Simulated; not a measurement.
# Pb2Zn4Ge2Se8, r2SCAN: a self-consistent calculation at fixed positions

Program: an electronic-structure code (development build), plane waves with its own PAW datasets. The cell is a known structure type with other elements put in, then strained and with its atoms displaced. It was generated, and needn't be a real material.

## Input

Lengths are in Å, energies in eV and positions fractional. Keys for the starting density, mixing and convergence are left out.

```yaml
crystal:
  lattice:
    - [-0.179738, 7.985372, -0.179403]
    - [7.667908, -4.161421, -0.049813]
    - [2.294433, 0.091976, -6.457115]
  atoms:
    - { symbol: Pb, position: [0.624024, 0.001251, 0.745232] }
    - { symbol: Pb, position: [0.36881, 0.994211, 0.24893] }
    - { symbol: Zn, position: [0.632922, 0.506396, 0.759997] }
    - { symbol: Zn, position: [0.122176, 0.503056, 0.721291] }
    - { symbol: Zn, position: [0.382525, 0.512857, 0.224734] }
    - { symbol: Zn, position: [0.875066, 0.501787, 0.274209] }
    - { symbol: Ge, position: [0.130316, 0.00571, 0.749357] }
    - { symbol: Ge, position: [0.878509, 0.996093, 0.252434] }
    - { symbol: Se, position: [0.198589, 0.201722, 0.996689] }
    - { symbol: Se, position: [0.010959, 0.800253, 0.492476] }
    - { symbol: Se, position: [0.794942, 0.797301, 0.999518] }
    - { symbol: Se, position: [0.989827, 0.196339, 0.502289] }
    - { symbol: Se, position: [0.446982, 0.216702, 0.532211] }
    - { symbol: Se, position: [0.228, 0.772296, 0.964412] }
    - { symbol: Se, position: [0.545594, 0.783989, 0.472568] }
    - { symbol: Se, position: [0.777276, 0.21994, 0.031107] }
kpoints:
  mp_grid: { grid: [3, 3, 3], shift: [0.5, 0.0, 0.5] }
magnetization:
  spin_polarized: false
scf:
  occupations: { method: fermi_dirac }
  lower_state_search: "off"
hamiltonian:
  pseudopotentials: { kind: paw }
  xc: r2scan
basis:
  ecutwfc: 500
```

## Result

- Free energy: -89575.9492 eV per cell, -5598.4968 eV per atom (its zero depends on the PAW datasets)
- Energy extrapolated to zero smearing: -89575.8470 eV per cell
- Valence electrons: 232
- k-points at the start of the run: 14
- Spin: not polarised

Electrons near each atom are the smooth valence density's integral over a sphere (radii in Å: Pb 1.40, Zn 1.40, Ge 1.40, Se 1.40). The spheres may overlap, only waves up to 11 Å⁻¹ are summed, and the values aren't ionic charges.

| Atom | Electrons |
|---|---|
| Pb 1 | 11.98 |
| Pb 2 | 11.97 |
| Zn 3 | 10.73 |
| Zn 4 | 10.76 |
| Zn 5 | 10.74 |
| Zn 6 | 10.75 |
| Ge 7 | 12.94 |
| Ge 8 | 12.94 |
| Se 9 | 15.05 |
| Se 10 | 15.05 |
| Se 11 | 15.02 |
| Se 12 | 15.04 |
| Se 13 | 15.07 |
| Se 14 | 15.01 |
| Se 15 | 15.04 |
| Se 16 | 15.00 |

Long-wave Fourier components of the smooth valence density, as its integral over the cell times exp(-iG·r), in electrons:

| h k l | d, Å | Re | Im |
|---|---|---|---|
| 1 -1 0 | 7.126 | 12.7 | 0.90 |
| 0 1 0 | 7.085 | 35.1 | 2.10 |
| 1 0 0 | 6.784 | 15.9 | -0.60 |
| 0 0 1 | 6.409 | -1.78 | 0.76 |
| 0 1 1 | 5.902 | 0.66 | -0.10 |
| 1 0 1 | 5.234 | 15.2 | -0.82 |
| 1 -1 -1 | 5.127 | -11.6 | 2.28 |
| 1 -1 1 | 4.471 | 4.24 | 1.09 |
| 1 0 -1 | 4.239 | -2.35 | 0.81 |
| 1 -2 0 | 4.170 | 3.01 | 1.51 |
| 0 1 -1 | 4.088 | -2.94 | 0.12 |
| 1 -2 -1 | 4.073 | -7.35 | -1.64 |
| 1 1 1 | 3.990 | 9.23 | -2.70 |
| 2 -1 0 | 3.987 | -8.92 | 0.32 |

This state isn't known to be the ground state.
